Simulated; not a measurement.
# Te2Cu3O6Br2, a composed functional: a self-consistent calculation at fixed positions

Program: an electronic-structure code (development build), plane waves with its own PAW datasets. The cell is a slab in vacuum. It was generated, and needn't be a real material.

## Input

Lengths are in Å, energies in eV and positions fractional. Keys for the starting density, mixing and convergence are left out.

```yaml
crystal:
  lattice:
    - [5.7543, 0.0, 0.0]
    - [2.13506, 5.338759, 0.0]
    - [0.0, 0.0, 17.437768]
  atoms:
    - { symbol: Te, position: [0.877467, 0.836004, 0.355689] }
    - { symbol: Te, position: [0.397491, 0.380906, 0.117866] }
    - { symbol: Cu, position: [0.25601, 0.262286, 0.29212] }
    - { symbol: Cu, position: [0.029452, 0.98618, 0.168597] }
    - { symbol: O, position: [0.551109, 0.947676, 0.293354] }
    - { symbol: O, position: [0.284624, 0.698114, 0.17523] }
    - { symbol: O, position: [0.711267, 0.329655, 0.168802] }
    - { symbol: O, position: [0.951635, 0.585364, 0.283431] }
    - { symbol: Cu, position: [0.623766, 0.640259, 0.219099] }
    - { symbol: O, position: [0.220587, 0.218307, 0.181491] }
    - { symbol: O, position: [0.056462, 0.992859, 0.287696] }
    - { symbol: Br, position: [0.441443, 0.40696, 0.393341] }
    - { symbol: Br, position: [0.838356, 0.812538, 0.07024] }
kpoints:
  mp_grid: { grid: [4, 4, 1], shift: [0.0, 0.5, 0.0] }
magnetization:
  spin_polarized: false
scf:
  occupations: { method: fermi_dirac, width: 0.1403 }
  lower_state_search: "off"
hamiltonian:
  pseudopotentials: { kind: paw }
  xc: { exchange: { pbe: 0.57, slater: 0.43 }, correlation: pbe }
basis:
  ecutwfc: 420
```

## Result

- Free energy: -42322.5678 eV per cell, -3255.5821 eV per atom (its zero depends on the PAW datasets)
- Energy extrapolated to zero smearing: -42322.3922 eV per cell
- Valence electrons: 139
- k-points at the start of the run: 8
- Spin: not polarised

Electrons near each atom are the smooth valence density's integral over a sphere (radii in Å: Te 1.40, Cu 1.40, O 0.95, Br 1.40). The spheres may overlap, only waves up to 11 Å⁻¹ are summed, and the values aren't ionic charges.

| Atom | Electrons |
|---|---|
| Te 1 | 14.42 |
| Te 2 | 14.40 |
| Cu 3 | 18.78 |
| Cu 4 | 19.04 |
| O 5 | 5.56 |
| O 6 | 5.71 |
| O 7 | 5.66 |
| O 8 | 5.70 |
| Cu 9 | 18.72 |
| O 10 | 5.64 |
| O 11 | 5.57 |
| Br 12 | 6.03 |
| Br 13 | 6.02 |

Long-wave Fourier components of the smooth valence density, as its integral over the cell times exp(-iG·r), in electrons:

| h k l | d, Å | Re | Im |
|---|---|---|---|
| 0 0 1 | 17.438 | 14.5 | -116 |
| 0 0 2 | 8.719 | -64.7 | -18.4 |
| 0 0 3 | 5.813 | -12.1 | 16.3 |
| 1 0 0 | 5.343 | 4.48 | -8.40 |
| 0 1 0 | 5.339 | 2.37 | 1.70 |
| 1 0 1 | 5.109 | -10.8 | -7.02 |
| 1 0 -1 | 5.109 | 6.15 | 1.67 |
| 0 1 1 | 5.105 | -1.34 | -4.82 |
| 0 1 -1 | 5.105 | -3.42 | 0.74 |
| 1 1 0 | 4.763 | -1.97 | 12.5 |
| 1 1 1 | 4.595 | 17.5 | 0.04 |
| 1 1 -1 | 4.595 | 12.1 | -7.21 |
| 1 0 2 | 4.556 | -8.07 | 12.0 |
| 1 0 -2 | 4.556 | 1.29 | 2.28 |

This state isn't known to be the ground state.
